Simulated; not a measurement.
# I2Sb2Se4Ir2, PBE: a self-consistent calculation at fixed positions

Program: an electronic-structure code (development build), plane waves with its own PAW datasets. The cell is a known structure type with other elements put in, at an estimated volume. It was generated, and needn't be a real material.

## Input

Lengths are in Å, energies in eV and positions fractional. Keys for the starting density, mixing and convergence are left out.

```yaml
crystal:
  lattice:
    - [0.0, 3.994954, 0.0]
    - [6.591937, -1.997477, 0.0]
    - [0.221698, 0.0, -10.000026]
  atoms:
    - { symbol: I, position: [0.36336, 0.72672, 0.9229] }
    - { symbol: I, position: [0.63664, 0.27328, 0.0771] }
    - { symbol: Sb, position: [0.29385, 0.5877, 0.31524] }
    - { symbol: Sb, position: [0.70615, 0.4123, 0.68476] }
    - { symbol: Se, position: [0.07442, 0.14884, 0.74199] }
    - { symbol: Se, position: [0.92558, 0.85116, 0.25801] }
    - { symbol: Se, position: [0.3611, 0.7222, 0.55477] }
    - { symbol: Se, position: [0.6389, 0.2778, 0.44523] }
    - { symbol: Ir, position: [0.0, 0.0, 0.5] }
    - { symbol: Ir, position: [0.0, 0.0, 0.0] }
kpoints:
  mp_grid: { grid: [5, 3, 2], shift: [0.5, 0.0, 0.5] }
magnetization:
  spin_polarized: false
scf:
  occupations: { method: fermi_dirac, width: 0.1457 }
  lower_state_search: "off"
hamiltonian:
  pseudopotentials: { kind: paw }
  xc: pbe
basis:
  ecutwfc: 420
```

## Result

- Free energy: -73741.6218 eV per cell, -7374.1622 eV per atom (its zero depends on the PAW datasets)
- Energy extrapolated to zero smearing: -73741.4445 eV per cell
- Valence electrons: 162
- k-points at the start of the run: 15
- Spin: not polarised

Electrons near each atom are the smooth valence density's integral over a sphere (radii in Å: I 1.40, Sb 1.40, Se 1.40, Ir 1.40). The spheres may overlap, only waves up to 11 Å⁻¹ are summed, and the values aren't ionic charges.

| Atom | Electrons |
|---|---|
| I 1 | 15.05 |
| I 2 | 15.05 |
| Sb 3 | 13.03 |
| Sb 4 | 13.03 |
| Se 5 | 14.98 |
| Se 6 | 14.98 |
| Se 7 | 14.96 |
| Se 8 | 14.96 |
| Ir 9 | 15.72 |
| Ir 10 | 15.71 |

Long-wave Fourier components of the smooth valence density, as its integral over the cell times exp(-iG·r), in electrons:

| h k l | d, Å | Re | Im |
|---|---|---|---|
| 0 0 1 | 10.000 | -13.2 | 0.00 |
| 0 1 0 | 6.590 | 15.8 | 0.00 |
| 0 1 1 | 5.560 | 20.4 | 0.00 |
| 0 1 -1 | 5.448 | -3.47 | 0.00 |
| 0 0 2 | 5.000 | 20.9 | 0.00 |
| 0 1 2 | 4.027 | 2.45 | 0.00 |
| 0 1 -2 | 3.942 | 31.2 | 0.00 |
| 1 0 0 | 3.823 | 8.92 | 0.00 |
| 1 -1 0 | 3.823 | 8.92 | 0.00 |
| 1 0 1 | 3.579 | 9.64 | 0.00 |
| 1 -1 -1 | 3.579 | 9.64 | 0.00 |
| 1 0 -1 | 3.563 | -5.19 | 0.00 |
| 1 -1 1 | 3.563 | -5.19 | 0.00 |
| 0 0 3 | 3.333 | 12.2 | 0.00 |

This state isn't known to be the ground state.
